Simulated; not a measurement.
# ReRh2O6Ca, a composed functional: a self-consistent calculation at fixed positions

Program: an electronic-structure code (development build), plane waves with its own PAW datasets. The cell is a known structure type with other elements put in, at an estimated volume. It was generated, and needn't be a real material.

## Input

Lengths are in Å, energies in eV and positions fractional. Keys for the starting density, mixing and convergence are left out.

```yaml
crystal:
  lattice:
    - [0.0, 5.30238912, 0.0]
    - [5.30238912, 0.0, 0.0]
    - [2.65119456, 2.65119456, -3.7658375]
  atoms:
    - { symbol: Re, position: [0.0, 0.0, 0.0] }
    - { symbol: Rh, position: [0.75, 0.25, 0.5] }
    - { symbol: Rh, position: [0.25, 0.75, 0.5] }
    - { symbol: O, position: [0.257, 0.212, 0.0] }
    - { symbol: O, position: [0.212, 0.743, 0.0] }
    - { symbol: O, position: [0.743, 0.788, 0.0] }
    - { symbol: O, position: [0.788, 0.257, 0.0] }
    - { symbol: O, position: [0.231, 0.231, 0.538] }
    - { symbol: O, position: [0.769, 0.769, 0.462] }
    - { symbol: Ca, position: [0.5, 0.5, 0.0] }
kpoints:
  mp_grid: { grid: [4, 4, 5], shift: [0.5, 0.5, 0.5] }
magnetization:
  spin_polarized: false
scf:
  occupations: { method: fermi_dirac, width: 0.0352 }
  lower_state_search: "off"
hamiltonian:
  pseudopotentials: { kind: paw }
  xc: { exchange: { rpw86: 0.43, b88: 0.57 }, correlation: lyp }
basis:
  ecutwfc: 420
```

## Result

- Free energy: -29010.7327 eV per cell, -2901.0733 eV per atom (its zero depends on the PAW datasets)
- Energy extrapolated to zero smearing: -29010.6918 eV per cell
- Valence electrons: 95
- k-points at the start of the run: 40
- Spin: not polarised

Electrons near each atom are the smooth valence density's integral over a sphere (radii in Å: Re 1.40, Rh 1.40, O 0.95, Ca 1.40). The spheres may overlap, only waves up to 11 Å⁻¹ are summed, and the values aren't ionic charges.

| Atom | Electrons |
|---|---|
| Re 1 | 16.87 |
| Rh 2 | 15.69 |
| Rh 3 | 15.69 |
| O 4 | 5.89 |
| O 5 | 5.89 |
| O 6 | 5.89 |
| O 7 | 5.89 |
| O 8 | 5.91 |
| O 9 | 5.91 |
| Ca 10 | 9.92 |

Long-wave Fourier components of the smooth valence density, as its integral over the cell times exp(-iG·r), in electrons:

| h k l | d, Å | Re | Im |
|---|---|---|---|
| 0 1 0 | 4.336 | 6.49 | 0.00 |
| 0 1 1 | 4.336 | 6.49 | 0.00 |
| 1 0 0 | 4.336 | 6.49 | 0.00 |
| 1 0 1 | 4.336 | 6.49 | 0.00 |
| 0 0 1 | 3.766 | 2.01 | 0.00 |
| 1 1 1 | 3.749 | 1.50 | 0.00 |
| 1 -1 0 | 3.749 | 1.50 | 0.00 |
| 1 1 0 | 2.657 | 23.2 | 0.00 |
| 1 1 2 | 2.657 | 23.2 | 0.00 |
| 1 -1 1 | 2.657 | 23.2 | 0.00 |
| 1 -1 -1 | 2.657 | 23.2 | 0.00 |
| 0 2 1 | 2.651 | 24.0 | 0.00 |
| 2 0 1 | 2.651 | 24.0 | 0.00 |
| 0 1 2 | 2.269 | 0.18 | 0.00 |

This state isn't known to be the ground state.
